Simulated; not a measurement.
# Ni6La4, LDA +U: a self-consistent calculation at fixed positions

Program: an electronic-structure code (development build), plane waves with its own PAW datasets. The cell matches entry 1540869 of the Crystallography Open Database, at 0.987 times its volume per atom.

## Input

Lengths are in Å, energies in eV and positions fractional. Keys for the starting density, mixing and convergence are left out.

```yaml
crystal:
  lattice:
    - [5.091197, 0.0, 0.0]
    - [2.545599, -4.844293, 0.0]
    - [0.0, 0.0, -7.872549]
  atoms:
    - { symbol: Ni, position: [0.669, 0.162, 0.75] }
    - { symbol: Ni, position: [0.831, 0.838, 0.25] }
    - { symbol: Ni, position: [0.331, 0.838, 0.25] }
    - { symbol: Ni, position: [0.169, 0.162, 0.75] }
    - { symbol: Ni, position: [0.0, 0.0, 0.0] }
    - { symbol: Ni, position: [0.5, 0.0, 0.5] }
    - { symbol: La, position: [0.6563, 0.6874, 0.9096] }
    - { symbol: La, position: [0.8437, 0.3126, 0.4096] }
    - { symbol: La, position: [0.3437, 0.3126, 0.0904] }
    - { symbol: La, position: [0.1563, 0.6874, 0.5904] }
kpoints:
  mp_grid: { grid: [4, 4, 3], shift: [0.0, 0.0, 0.0] }
magnetization:
  spin_polarized: false
scf:
  occupations: { method: fermi_dirac }
  lower_state_search: "off"
hamiltonian:
  pseudopotentials: { kind: paw }
  xc: lda
  hubbard:
    projectors: all-electron-ortho-atomic
    sites: [{ species: La, l: d, u_eff: 1.11 }]
basis:
  ecutwfc: 420
```

## Result

- Free energy: -58943.5823 eV per cell, -5894.3582 eV per atom (its zero depends on the PAW datasets)
- Energy extrapolated to zero smearing: -58943.4509 eV per cell
- Valence electrons: 152
- k-points at the start of the run: 14
- Spin: not polarised

Electrons near each atom are the smooth valence density's integral over a sphere (radii in Å: Ni 1.38, La 1.40). The spheres may overlap, only waves up to 11 Å⁻¹ are summed, and the values aren't ionic charges.

| Atom | Electrons |
|---|---|
| Ni 1 | 17.77 |
| Ni 2 | 17.77 |
| Ni 3 | 17.77 |
| Ni 4 | 17.77 |
| Ni 5 | 17.70 |
| Ni 6 | 17.70 |
| La 7 | 8.33 |
| La 8 | 8.33 |
| La 9 | 8.33 |
| La 10 | 8.33 |

Eigenvalues of the Hubbard occupation matrices (for one spin):

- La 7 5d: 0.22 0.23 0.26 0.28 0.28
- La 8 5d: 0.22 0.23 0.26 0.28 0.28
- La 9 5d: 0.22 0.23 0.26 0.28 0.28
- La 10 5d: 0.22 0.23 0.26 0.28 0.28

Long-wave Fourier components of the smooth valence density, as its integral over the cell times exp(-iG·r), in electrons:

| h k l | d, Å | Re | Im |
|---|---|---|---|
| 0 1 0 | 4.844 | 55.1 | 0.00 |
| 0 1 1 | 4.126 | 40.3 | 0.00 |
| 0 1 -1 | 4.126 | -40.3 | 0.00 |
| 0 0 2 | 3.936 | -20.5 | 0.00 |
| 1 1 1 | 3.911 | 19.4 | 0.00 |
| 1 1 -1 | 3.911 | 19.4 | 0.00 |
| 1 0 1 | 3.911 | 19.4 | 0.00 |
| 1 0 -1 | 3.911 | 19.4 | 0.00 |
| 0 1 2 | 3.055 | -4.02 | 0.00 |
| 0 1 -2 | 3.055 | -4.02 | 0.00 |
| 1 0 2 | 2.965 | -11.8 | 0.00 |
| 1 0 -2 | 2.965 | 11.8 | 0.00 |
| 1 1 2 | 2.965 | 11.8 | 0.00 |
| 1 1 -2 | 2.965 | -11.8 | 0.00 |

This state isn't known to be the ground state.
